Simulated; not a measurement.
# Al2B4Ca4, PBE: a self-consistent calculation at fixed positions

Program: an electronic-structure code (development build), plane waves with its own PAW datasets. The cell is a known structure type with other elements put in, then strained and with its atoms displaced. It was generated, and needn't be a real material.

## Input

Lengths are in Å, energies in eV and positions fractional. Keys for the starting density, mixing and convergence are left out.

```yaml
crystal:
  lattice:
    - [5.052373, -0.010611, 0.027422]
    - [-0.010611, 5.062471, 0.058392]
    - [0.047077, 0.100245, 8.635772]
  atoms:
    - { symbol: Al, position: [0.025195, 0.489873, 0.2196] }
    - { symbol: Al, position: [0.500731, 0.968687, 0.767541] }
    - { symbol: B, position: [0.225942, 0.50028, 0.031928] }
    - { symbol: B, position: [0.502485, 0.774083, 0.95422] }
    - { symbol: B, position: [0.759275, 0.49555, 0.057767] }
    - { symbol: B, position: [0.503651, 0.247252, 0.959641] }
    - { symbol: Ca, position: [0.99432, 0.002023, 0.486975] }
    - { symbol: Ca, position: [0.502356, 0.497563, 0.494608] }
    - { symbol: Ca, position: [0.495554, 0.990538, 0.210078] }
    - { symbol: Ca, position: [0.001576, 0.489032, 0.802274] }
kpoints:
  mp_grid: { grid: [4, 4, 2], shift: [0.0, 0.0, 0.0] }
magnetization:
  spin_polarized: false
scf:
  occupations: { method: cold, width: 0.0627 }
  lower_state_search: "off"
hamiltonian:
  pseudopotentials: { kind: paw }
  xc: pbe
basis:
  ecutwfc: 420
```

## Result

- Free energy: -8960.3596 eV per cell, -896.0360 eV per atom (its zero depends on the PAW datasets)
- Energy extrapolated to zero smearing: -8960.3600 eV per cell
- Valence electrons: 58
- k-points at the start of the run: 20
- Spin: not polarised

Electrons near each atom are the smooth valence density's integral over a sphere (radii in Å: Al 1.40, B 1.15, Ca 1.40). The spheres may overlap, only waves up to 11 Å⁻¹ are summed, and the values aren't ionic charges.

| Atom | Electrons |
|---|---|
| Al 1 | 2.50 |
| Al 2 | 2.33 |
| B 3 | 2.74 |
| B 4 | 2.67 |
| B 5 | 2.63 |
| B 6 | 2.54 |
| Ca 7 | 8.41 |
| Ca 8 | 8.42 |
| Ca 9 | 8.52 |
| Ca 10 | 8.55 |

Long-wave Fourier components of the smooth valence density, as its integral over the cell times exp(-iG·r), in electrons:

| h k l | d, Å | Re | Im |
|---|---|---|---|
| 0 0 1 | 8.634 | -1.53 | -1.28 |
| 0 1 0 | 5.061 | -4.26 | -0.12 |
| 1 0 0 | 5.052 | -4.14 | -0.08 |
| 0 1 1 | 4.411 | -3.95 | -10.0 |
| 1 0 1 | 4.381 | -2.97 | 8.95 |
| 1 0 -1 | 4.340 | -2.87 | -9.86 |
| 0 1 -1 | 4.323 | -4.71 | 10.1 |
| 0 0 2 | 4.317 | 6.70 | 2.31 |
| 1 -1 0 | 3.583 | -2.82 | 1.22 |
| 1 1 0 | 3.568 | -2.66 | -0.88 |
| 1 1 1 | 3.326 | -16.4 | -0.87 |
| 0 1 2 | 3.323 | -2.65 | -4.10 |
| 1 -1 -1 | 3.320 | -15.8 | 0.76 |
| 1 0 2 | 3.300 | -1.49 | 5.28 |

This state isn't known to be the ground state.
